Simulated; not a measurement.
# O8La4AuLi, PBE: a self-consistent calculation at fixed positions

Program: an electronic-structure code (development build), plane waves with its own PAW datasets. The cell is strained, with displaced atoms. It was generated, and needn't be a real material.

## Input

Lengths are in Å, energies in eV and positions fractional. Keys for the starting density, mixing and convergence are left out.

```yaml
crystal:
  lattice:
    - [-5.672451, 0.028902, -0.062749]
    - [0.028871, -5.672836, 0.038785]
    - [0.053372, 2.794462, 6.175761]
  atoms:
    - { symbol: O, position: [0.749698, 0.76736, 0.014486] }
    - { symbol: O, position: [0.26144, 0.23275, 0.992354] }
    - { symbol: O, position: [0.745593, 0.257753, 0.008162] }
    - { symbol: O, position: [0.260842, 0.752142, 0.991511] }
    - { symbol: La, position: [0.010935, 0.154163, 0.286622] }
    - { symbol: La, position: [0.003791, 0.845816, 0.693126] }
    - { symbol: La, position: [0.50239, 0.356526, 0.705815] }
    - { symbol: La, position: [0.492567, 0.659771, 0.307127] }
    - { symbol: Au, position: [0.503186, 0.985819, 0.992718] }
    - { symbol: O, position: [0.746104, 0.002231, 0.494534] }
    - { symbol: O, position: [0.252116, 0.504711, 0.505626] }
    - { symbol: O, position: [0.253084, 0.014126, 0.502735] }
    - { symbol: O, position: [0.748997, 0.495245, 0.496016] }
    - { symbol: Li, position: [0.99595, 0.50588, 0.993502] }
kpoints:
  mp_grid: { grid: [3, 4, 3], shift: [0.0, 0.5, 0.5] }
magnetization:
  spin_polarized: false
scf:
  occupations: { method: fermi_dirac, width: 0.0262 }
  lower_state_search: "off"
hamiltonian:
  pseudopotentials: { kind: paw }
  xc: pbe
basis:
  ecutwfc: 420
```

## Result

- Free energy: -42911.7138 eV per cell, -3065.1224 eV per atom (its zero depends on the PAW datasets)
- Energy extrapolated to zero smearing: -42911.7138 eV per cell
- Valence electrons: 114
- k-points at the start of the run: 18
- Spin: not polarised

Electrons near each atom are the smooth valence density's integral over a sphere (radii in Å: O 0.95, La 1.40, Au 1.40, Li 1.40). The spheres may overlap, only waves up to 11 Å⁻¹ are summed, and the values aren't ionic charges.

| Atom | Electrons |
|---|---|
| O 1 | 5.71 |
| O 2 | 5.68 |
| O 3 | 5.65 |
| O 4 | 5.73 |
| La 5 | 8.31 |
| La 6 | 8.34 |
| La 7 | 8.35 |
| La 8 | 8.36 |
| Au 9 | 18.57 |
| O 10 | 5.71 |
| O 11 | 5.75 |
| O 12 | 5.73 |
| O 13 | 5.72 |
| Li 14 | 3.15 |

Long-wave Fourier components of the smooth valence density, as the integral over the cell of the density times exp(-iG·r), in electrons:

| h k l | d, Å | Re | Im |
|---|---|---|---|
| 0 0 1 | 6.194 | 8.83 | 0.51 |
| 1 0 0 | 5.671 | -15.2 | -0.51 |
| 0 1 0 | 5.184 | 14.2 | 1.34 |
| 0 1 -1 | 5.131 | 14.7 | 1.07 |
| 1 0 -1 | 4.229 | -13.8 | 1.56 |
| 1 0 1 | 4.138 | -11.1 | -0.39 |
| 1 -1 0 | 3.861 | -2.68 | 1.04 |
| 1 1 -1 | 3.805 | -1.72 | -1.39 |
| 1 -1 1 | 3.805 | -1.74 | 0.25 |
| 1 1 0 | 3.792 | -2.73 | -1.60 |
| 0 1 1 | 3.360 | 11.5 | 0.58 |
| 0 1 -2 | 3.317 | 11.3 | 0.77 |
| 0 0 2 | 3.097 | 36.7 | 0.59 |
| 1 -1 -1 | 2.921 | -27.8 | 1.48 |

This state isn't known to be the ground state.
